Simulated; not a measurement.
# Li4Ce2, PBE: a self-consistent calculation at fixed positions

Program: an electronic-structure code (development build), plane waves with its own PAW datasets. The cell is a known structure type with other elements put in, at an estimated volume. It was generated, and needn't be a real material.

## Input

Lengths are in Å, energies in eV and positions fractional. Keys for the starting density, mixing and convergence are left out.

```yaml
crystal:
  lattice:
    - [0.0, 4.61167152, 4.61167152]
    - [4.61167152, 0.0, 4.61167152]
    - [4.61167152, 4.61167152, 0.0]
  atoms:
    - { symbol: Li, position: [0.625, 0.625, 0.625] }
    - { symbol: Li, position: [0.125, 0.625, 0.625] }
    - { symbol: Li, position: [0.625, 0.625, 0.125] }
    - { symbol: Li, position: [0.625, 0.125, 0.625] }
    - { symbol: Ce, position: [0.0, 0.0, 0.0] }
    - { symbol: Ce, position: [0.25, 0.25, 0.25] }
kpoints:
  mp_grid: { grid: [4, 4, 4], shift: [0.0, 0.0, 0.0] }
magnetization:
  spin_polarized: true
scf:
  occupations: { method: cold, width: 0.0265 }
hamiltonian:
  pseudopotentials: { kind: paw }
  xc: pbe
basis:
  ecutwfc: 420
```

## Result

- Free energy: -13967.8909 eV per cell, -2327.9818 eV per atom (its zero depends on the PAW datasets)
- Energy extrapolated to zero smearing: -13967.8911 eV per cell
- Valence electrons: 36
- k-points at the start of the run: 36 (the crystal's symmetry wasn't imposed)
- Spin: collinear
- Total spin moment of the cell: about 3.5 μB

Electrons near each atom are the smooth valence density's integral over a sphere (radii in Å: Li 1.40, Ce 1.40). The spheres may overlap, only waves up to 11 Å⁻¹ are summed, and the values aren't ionic charges. The spin moments are the program's own, from other spheres that don't overlap.

| Atom | Electrons | Spin moment, μB |
|---|---|---|
| Li 1 | 2.43 | 0.02 |
| Li 2 | 2.43 | 0.02 |
| Li 3 | 2.43 | 0.02 |
| Li 4 | 2.43 | 0.02 |
| Ce 5 | 9.24 | 1.40 |
| Ce 6 | 9.24 | 1.40 |

Long-wave Fourier components of the smooth valence density, as its integral over the cell times exp(-iG·r), in electrons:

| h k l | d, Å | Re | Im |
|---|---|---|---|
| 0 0 1 | 5.325 | 5.01 | -5.01 |
| 0 1 0 | 5.325 | 5.01 | -5.01 |
| 1 0 0 | 5.325 | 5.01 | -5.01 |
| 1 1 1 | 5.325 | 5.01 | 5.01 |
| 0 1 -1 | 3.261 | 10.3 | 0.00 |
| 1 0 -1 | 3.261 | 10.3 | 0.00 |
| 1 1 2 | 3.261 | 10.3 | 0.00 |
| 1 2 1 | 3.261 | 10.3 | 0.00 |
| 1 -1 0 | 3.261 | 10.3 | 0.00 |
| 2 1 1 | 3.261 | 10.3 | 0.00 |
| 0 1 2 | 2.781 | 6.52 | 6.52 |
| 0 2 1 | 2.781 | 6.53 | 6.52 |
| 1 0 2 | 2.781 | 6.52 | 6.53 |
| 1 1 -1 | 2.781 | 6.52 | -6.52 |

This state isn't known to be the ground state. An open f shell has many self-consistent states, and a run often ends in a higher one.
